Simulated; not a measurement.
# S4Pd2O10, PBE: a self-consistent calculation at fixed positions

Program: an electronic-structure code (development build), plane waves with its own PAW datasets. The cell is a known structure type with other elements put in, then strained and with its atoms displaced. It was generated, and needn't be a real material.

## Input

Lengths are in Å, energies in eV and positions fractional. Keys for the starting density, mixing and convergence are left out.

```yaml
crystal:
  lattice:
    - [-0.022105, 5.200818, -0.036675]
    - [5.713146, -2.6247, -0.030399]
    - [2.123689, 0.03646, -6.452324]
  atoms:
    - { symbol: S, position: [0.442001, 0.717481, 0.331844] }
    - { symbol: S, position: [0.730616, 0.294725, 0.17059] }
    - { symbol: S, position: [0.524417, 0.276255, 0.669365] }
    - { symbol: S, position: [0.280412, 0.703187, 0.842842] }
    - { symbol: Pd, position: [0.998029, 9.2e-05, 0.508914] }
    - { symbol: Pd, position: [0.027228, 0.029337, 0.010779] }
    - { symbol: O, position: [0.646029, 0.745777, 0.499395] }
    - { symbol: O, position: [0.924093, 0.274296, 0.975886] }
    - { symbol: O, position: [0.380048, 0.241902, 0.512394] }
    - { symbol: O, position: [0.093099, 0.715501, 0.003778] }
    - { symbol: O, position: [0.432919, 0.002385, 0.238805] }
    - { symbol: O, position: [0.572201, 0.991811, 0.754168] }
    - { symbol: O, position: [0.636437, 0.731915, 0.119084] }
    - { symbol: O, position: [0.897118, 0.258058, 0.367322] }
    - { symbol: O, position: [0.339616, 0.274971, 0.86889] }
    - { symbol: O, position: [0.109386, 0.745742, 0.63905] }
kpoints:
  mp_grid: { grid: [4, 4, 3], shift: [0.0, 0.5, 0.0] }
magnetization:
  spin_polarized: false
scf:
  occupations: { method: fermi_dirac }
  lower_state_search: "off"
hamiltonian:
  pseudopotentials: { kind: paw }
  xc: pbe
basis:
  ecutwfc: 420
```

## Result

- Free energy: -23210.2474 eV per cell, -1450.6405 eV per atom (its zero depends on the PAW datasets)
- Energy extrapolated to zero smearing: -23210.2468 eV per cell
- Valence electrons: 120
- k-points at the start of the run: 24
- Spin: not polarised

Electrons near each atom are the smooth valence density's integral over a sphere (radii in Å: S 1.32, Pd 1.40, O 0.95). The spheres may overlap, only waves up to 11 Å⁻¹ are summed, and the values aren't ionic charges.

| Atom | Electrons |
|---|---|
| S 1 | 6.64 |
| S 2 | 6.39 |
| S 3 | 7.92 |
| S 4 | 7.09 |
| Pd 5 | 18.09 |
| Pd 6 | 18.40 |
| O 7 | 5.89 |
| O 8 | 5.80 |
| O 9 | 6.22 |
| O 10 | 5.91 |
| O 11 | 5.74 |
| O 12 | 5.71 |
| O 13 | 5.67 |
| O 14 | 5.81 |
| O 15 | 5.93 |
| O 16 | 5.78 |

Long-wave Fourier components of the smooth valence density, as its integral over the cell times exp(-iG·r), in electrons:

| h k l | d, Å | Re | Im |
|---|---|---|---|
| 0 0 1 | 6.434 | 1.32 | 1.31 |
| 0 1 0 | 5.401 | 33.5 | -2.61 |
| 0 1 1 | 5.001 | -2.49 | -2.27 |
| 1 -1 0 | 4.709 | 15.5 | 1.58 |
| 1 0 0 | 4.663 | 15.0 | -3.41 |
| 1 0 1 | 4.080 | 17.9 | -3.54 |
| 1 -1 -1 | 4.053 | -14.3 | 1.29 |
| 0 1 -1 | 3.606 | -3.11 | -1.57 |
| 1 -1 1 | 3.589 | 0.89 | 2.94 |
| 1 0 -1 | 3.530 | -1.86 | -3.52 |
| 0 1 2 | 3.262 | 24.5 | -5.45 |
| 0 0 2 | 3.217 | 26.6 | -2.68 |
| 1 -2 -1 | 3.014 | 11.4 | 4.46 |
| 1 1 1 | 3.001 | -15.3 | -5.62 |

This state isn't known to be the ground state.
